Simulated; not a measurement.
# Lu4Ru4, a composed functional: a self-consistent calculation at fixed positions

Program: an electronic-structure code (development build), plane waves with its own PAW datasets. The cell is a slab in vacuum. It was generated, and needn't be a real material.

## Input

Lengths are in Å, energies in eV and positions fractional. Keys for the starting density, mixing and convergence are left out.

```yaml
crystal:
  lattice:
    - [3.979215, 0.0, 0.0]
    - [0.068522, -6.134458, 0.0]
    - [0.0, 0.0, 17.976176]
  atoms:
    - { symbol: Lu, position: [0.748665, 0.455676, 0.108859] }
    - { symbol: Lu, position: [0.731765, 0.662936, 0.316428] }
    - { symbol: Lu, position: [0.216155, 0.901313, 0.167905] }
    - { symbol: Lu, position: [0.233521, 0.111762, 0.376484] }
    - { symbol: Ru, position: [0.758398, 0.948223, 0.052027] }
    - { symbol: Ru, position: [0.729772, 0.175372, 0.252324] }
    - { symbol: Ru, position: [0.26141, 0.145815, 0.027475] }
    - { symbol: Ru, position: [0.231396, 0.38775, 0.231189] }
kpoints:
  mp_grid: { grid: [5, 3, 1], shift: [0.0, 0.0, 0.0] }
magnetization:
  spin_polarized: false
scf:
  occupations: { method: fermi_dirac }
  lower_state_search: "off"
hamiltonian:
  pseudopotentials: { kind: paw }
  xc: { exchange: { pbe: 0.39, rpbe: 0.61 }, correlation: lda }
basis:
  ecutwfc: 420
```

## Result

- Free energy: -83018.3143 eV per cell, -10377.2893 eV per atom (its zero depends on the PAW datasets)
- Energy extrapolated to zero smearing: -83018.0925 eV per cell
- Valence electrons: 164
- k-points at the start of the run: 8
- Spin: not polarised

Electrons near each atom are the smooth valence density's integral over a sphere (radii in Å: Lu 1.40, Ru 1.40). The spheres may overlap, only waves up to 11 Å⁻¹ are summed, and the values aren't ionic charges.

| Atom | Electrons |
|---|---|
| Lu 1 | 22.79 |
| Lu 2 | 22.75 |
| Lu 3 | 22.90 |
| Lu 4 | 22.74 |
| Ru 5 | 15.22 |
| Ru 6 | 15.29 |
| Ru 7 | 15.16 |
| Ru 8 | 15.30 |

Long-wave Fourier components of the smooth valence density, as the integral over the cell of the density times exp(-iG·r), in electrons:

| h k l | d, Å | Re | Im |
|---|---|---|---|
| 0 0 1 | 17.976 | 35.8 | -116 |
| 0 0 2 | 8.988 | -26.7 | -19.7 |
| 0 1 0 | 6.135 | 19.7 | -16.7 |
| 0 0 3 | 5.992 | 19.5 | -19.6 |
| 0 1 1 | 5.806 | -2.65 | -8.42 |
| 0 1 -1 | 5.806 | 11.8 | 1.63 |
| 0 1 2 | 5.067 | 18.5 | -0.81 |
| 0 1 -2 | 5.067 | 13.6 | -11.6 |
| 0 0 4 | 4.494 | -14.5 | -25.1 |
| 0 1 3 | 4.287 | 6.63 | -19.5 |
| 0 1 -3 | 4.287 | 13.0 | 7.85 |
| 1 0 0 | 3.979 | 3.45 | 0.40 |
| 1 0 1 | 3.885 | 2.95 | 6.81 |
| 1 0 -1 | 3.885 | -0.30 | 12.4 |

This state isn't known to be the ground state.
